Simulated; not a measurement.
# Te8Ru4, a composed functional: a self-consistent calculation at fixed positions

Program: an electronic-structure code (development build), plane waves with its own PAW datasets. The cell is a known structure type with other elements put in, then strained and with its atoms displaced. It was generated, and needn't be a real material.

## Input

Lengths are in Å, energies in eV and positions fractional. Keys for the starting density, mixing and convergence are left out.

```yaml
crystal:
  lattice:
    - [6.63751, -0.080132, 0.053214]
    - [-0.080132, 6.694217, 0.162788]
    - [0.053214, 0.162788, 6.481791]
  atoms:
    - { symbol: Te, position: [0.383852, 0.403176, 0.377268] }
    - { symbol: Te, position: [0.122124, 0.615855, 0.916379] }
    - { symbol: Te, position: [0.874737, 0.128587, 0.597224] }
    - { symbol: Te, position: [0.626753, 0.909203, 0.166674] }
    - { symbol: Te, position: [0.581522, 0.630381, 0.634786] }
    - { symbol: Te, position: [0.871711, 0.36527, 0.120391] }
    - { symbol: Te, position: [0.095205, 0.893848, 0.361052] }
    - { symbol: Te, position: [0.36656, 0.106289, 0.875548] }
    - { symbol: Ru, position: [0.983517, 0.99696, 0.997036] }
    - { symbol: Ru, position: [0.503193, 0.022483, 0.521244] }
    - { symbol: Ru, position: [0.485505, 0.506447, 0.971861] }
    - { symbol: Ru, position: [0.987777, 0.47112, 0.472147] }
kpoints:
  mp_grid: { grid: [3, 3, 3], shift: [0.0, 0.0, 0.5] }
magnetization:
  spin_polarized: false
scf:
  occupations: { method: fermi_dirac, width: 0.0123 }
  lower_state_search: "off"
hamiltonian:
  pseudopotentials: { kind: paw }
  xc: { exchange: r2scan, correlation: pbe }
basis:
  ecutwfc: 500
```

## Result

- Free energy: -79517.0890 eV per cell, -6626.4241 eV per atom (its zero depends on the PAW datasets)
- Energy extrapolated to zero smearing: -79517.0890 eV per cell
- Valence electrons: 192
- k-points at the start of the run: 14
- Spin: not polarised

Electrons near each atom are the smooth valence density's integral over a sphere (radii in Å: Te 1.40, Ru 1.40). The spheres may overlap, only waves up to 11 Å⁻¹ are summed, and the values aren't ionic charges.

| Atom | Electrons |
|---|---|
| Te 1 | 14.18 |
| Te 2 | 14.20 |
| Te 3 | 14.27 |
| Te 4 | 14.16 |
| Te 5 | 14.29 |
| Te 6 | 14.23 |
| Te 7 | 14.18 |
| Te 8 | 14.15 |
| Ru 9 | 15.18 |
| Ru 10 | 15.21 |
| Ru 11 | 15.23 |
| Ru 12 | 15.10 |

Long-wave Fourier components of the smooth valence density, as its integral over the cell times exp(-iG·r), in electrons:

| h k l | d, Å | Re | Im |
|---|---|---|---|
| 0 1 0 | 6.686 | 2.77 | -5.28 |
| 1 0 0 | 6.635 | -0.61 | 1.08 |
| 0 0 1 | 6.475 | -0.42 | -4.55 |
| 0 1 1 | 4.772 | -2.47 | 3.54 |
| 1 -1 0 | 4.769 | -0.50 | 9.24 |
| 1 0 1 | 4.674 | 8.31 | -15.2 |
| 1 1 0 | 4.653 | 6.78 | 2.33 |
| 1 0 -1 | 4.595 | -0.14 | 5.29 |
| 0 1 -1 | 4.540 | -1.88 | 5.71 |
| 1 -1 -1 | 3.883 | 8.14 | -8.34 |
| 1 1 1 | 3.865 | 18.0 | 5.04 |
| 1 -1 1 | 3.798 | 10.8 | -0.80 |
| 1 1 -1 | 3.698 | 6.34 | 2.21 |
| 0 2 0 | 3.343 | 52.7 | -1.14 |

This state isn't known to be the ground state.
